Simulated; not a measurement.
# Pb2O7N2F2, PBEsol: a self-consistent calculation at fixed positions

Program: an electronic-structure code (development build), plane waves with its own PAW datasets. The cell matches entry 7120415 of the Crystallography Open Database, at 1.042 times its volume per atom.

## Input

Lengths are in Å, energies in eV and positions fractional. Keys for the starting density, mixing and convergence are left out.

```yaml
crystal:
  lattice:
    - [-5.239532, 0.0, 0.0]
    - [0.0, 0.0, 4.973622]
    - [0.0, 7.629073, 2.486811]
  atoms:
    - { symbol: Pb, position: [0.0, 0.11948, 0.75804] }
    - { symbol: Pb, position: [0.0, 0.87752, 0.24196] }
    - { symbol: O, position: [0.5, 0.2883, 0.7654] }
    - { symbol: O, position: [0.5, 0.0537, 0.2346] }
    - { symbol: O, position: [0.2881, 0.6774, 0.6252] }
    - { symbol: O, position: [0.7119, 0.3026, 0.3748] }
    - { symbol: O, position: [0.7119, 0.6774, 0.6252] }
    - { symbol: O, position: [0.2881, 0.3026, 0.3748] }
    - { symbol: "N", position: [0.5, 0.5503, 0.6754] }
    - { symbol: "N", position: [0.5, 0.2257, 0.3246] }
    - { symbol: F, position: [0.746, 0.768, 0.0] }
    - { symbol: F, position: [0.254, 0.768, 0.0] }
    - { symbol: O, position: [0.0, 0.282, 0.0] }
kpoints:
  mp_grid: { grid: [4, 4, 3], shift: [0.0, 0.0, 0.0] }
magnetization:
  spin_polarized: false
scf:
  occupations: { method: cold, width: 0.0706 }
  lower_state_search: "off"
hamiltonian:
  pseudopotentials: { kind: paw }
  xc: pbesol
basis:
  ecutwfc: 420
```

## Result

- Free energy: -29778.4224 eV per cell, -2290.6479 eV per atom (its zero depends on the PAW datasets)
- Energy extrapolated to zero smearing: -29778.4244 eV per cell
- Valence electrons: 94
- k-points at the start of the run: 21
- Spin: not polarised

Electrons near each atom are the smooth valence density's integral over a sphere (radii in Å: Pb 1.40, O 0.95, N 1.02, F 0.96). The spheres may overlap, only waves up to 11 Å⁻¹ are summed, and the values aren't ionic charges.

| Atom | Electrons |
|---|---|
| Pb 1 | 11.73 |
| Pb 2 | 11.73 |
| O 3 | 5.86 |
| O 4 | 5.86 |
| O 5 | 5.86 |
| O 6 | 5.86 |
| O 7 | 5.86 |
| O 8 | 5.86 |
| N 9 | 6.45 |
| N 10 | 6.45 |
| F 11 | 6.52 |
| F 12 | 6.52 |
| O 13 | 5.31 |

Long-wave Fourier components of the smooth valence density, as its integral over the cell times exp(-iG·r), in electrons:

| h k l | d, Å | Re | Im |
|---|---|---|---|
| 0 0 1 | 7.629 | 1.52 | 0.00 |
| 1 0 0 | 5.239 | 2.71 | 0.00 |
| 0 1 0 | 4.729 | 7.82 | -2.40 |
| 0 1 1 | 4.729 | 7.82 | -2.40 |
| 1 0 1 | 4.319 | 11.6 | 0.00 |
| 1 0 -1 | 4.319 | 11.6 | 0.00 |
| 0 0 2 | 3.814 | -14.7 | 0.00 |
| 0 1 2 | 3.556 | 9.07 | 17.3 |
| 0 1 -1 | 3.556 | 9.07 | 17.3 |
| 1 1 0 | 3.510 | 12.3 | 3.66 |
| 1 1 1 | 3.510 | 12.3 | 3.66 |
| 1 -1 0 | 3.510 | 12.3 | -3.66 |
| 1 -1 -1 | 3.510 | 12.3 | -3.66 |
| 1 0 2 | 3.084 | 1.09 | 0.00 |

This state isn't known to be the ground state.
